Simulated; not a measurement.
# Si2ThOs2, PBE with spin-orbit coupling: a self-consistent calculation at fixed positions

Program: an electronic-structure code (development build), plane waves with its own PAW datasets. The cell matches entry 1538228 of the Crystallography Open Database, at 1.032 times its volume per atom.

## Input

Lengths are in Å, energies in eV and positions fractional. Keys for the starting density, mixing and convergence are left out.

```yaml
crystal:
  lattice:
    - [0.0, 4.234042, 0.0]
    - [4.234042, 0.0, 0.0]
    - [2.117021, 2.117021, -4.956912]
  atoms:
    - { symbol: Si, position: [0.375, 0.375, 0.25] }
    - { symbol: Si, position: [0.625, 0.625, 0.75] }
    - { symbol: Th, position: [0.0, 0.0, 0.0] }
    - { symbol: Os, position: [0.75, 0.25, 0.5] }
    - { symbol: Os, position: [0.25, 0.75, 0.5] }
kpoints:
  mp_grid: { grid: [5, 5, 4], shift: [0.5, 0.5, 0.0] }
magnetization:
  noncollinear: true
  spin_orbit: true
scf:
  occupations: { method: fermi_dirac }
hamiltonian:
  pseudopotentials: { kind: paw_fr }
  xc: pbe
basis:
  ecutwfc: 420
```

## Result

- Free energy: -37410.0013 eV per cell, -7482.0003 eV per atom (its zero depends on the PAW datasets)
- Energy extrapolated to zero smearing: -37409.9522 eV per cell
- Valence electrons: 52
- k-points at the start of the run: 33
- Spin: spinor wavefunctions, with every site's spin moment under 0.01 μB

Electrons near each atom are the smooth valence density's integral over a sphere (radii in Å: Si 1.40, Th 1.40, Os 1.40). The spheres may overlap, only waves up to 11 Å⁻¹ are summed, and the values aren't ionic charges.

| Atom | Electrons |
|---|---|
| Si 1 | 3.96 |
| Si 2 | 3.96 |
| Th 3 | 8.52 |
| Os 4 | 15.03 |
| Os 5 | 15.03 |

Long-wave Fourier components of the smooth valence density, as its integral over the cell times exp(-iG·r), in electrons:

| h k l | d, Å | Re | Im |
|---|---|---|---|
| 0 0 1 | 4.957 | -18.1 | 0.00 |
| 0 1 0 | 3.894 | 3.22 | 0.00 |
| 0 1 1 | 3.894 | 3.22 | 0.00 |
| 1 0 0 | 3.894 | 3.22 | 0.00 |
| 1 0 1 | 3.894 | 3.22 | 0.00 |
| 1 1 1 | 2.994 | -12.2 | 0.00 |
| 1 -1 0 | 2.994 | -12.2 | 0.00 |
| 0 1 2 | 2.605 | 3.66 | 0.00 |
| 0 1 -1 | 2.605 | 3.66 | 0.00 |
| 1 0 2 | 2.605 | 3.66 | 0.00 |
| 1 0 -1 | 2.605 | 3.66 | 0.00 |
| 1 1 0 | 2.563 | 17.6 | 0.00 |
| 1 1 2 | 2.563 | 17.6 | 0.00 |
| 1 -1 1 | 2.563 | 17.6 | 0.00 |

This state isn't known to be the ground state.
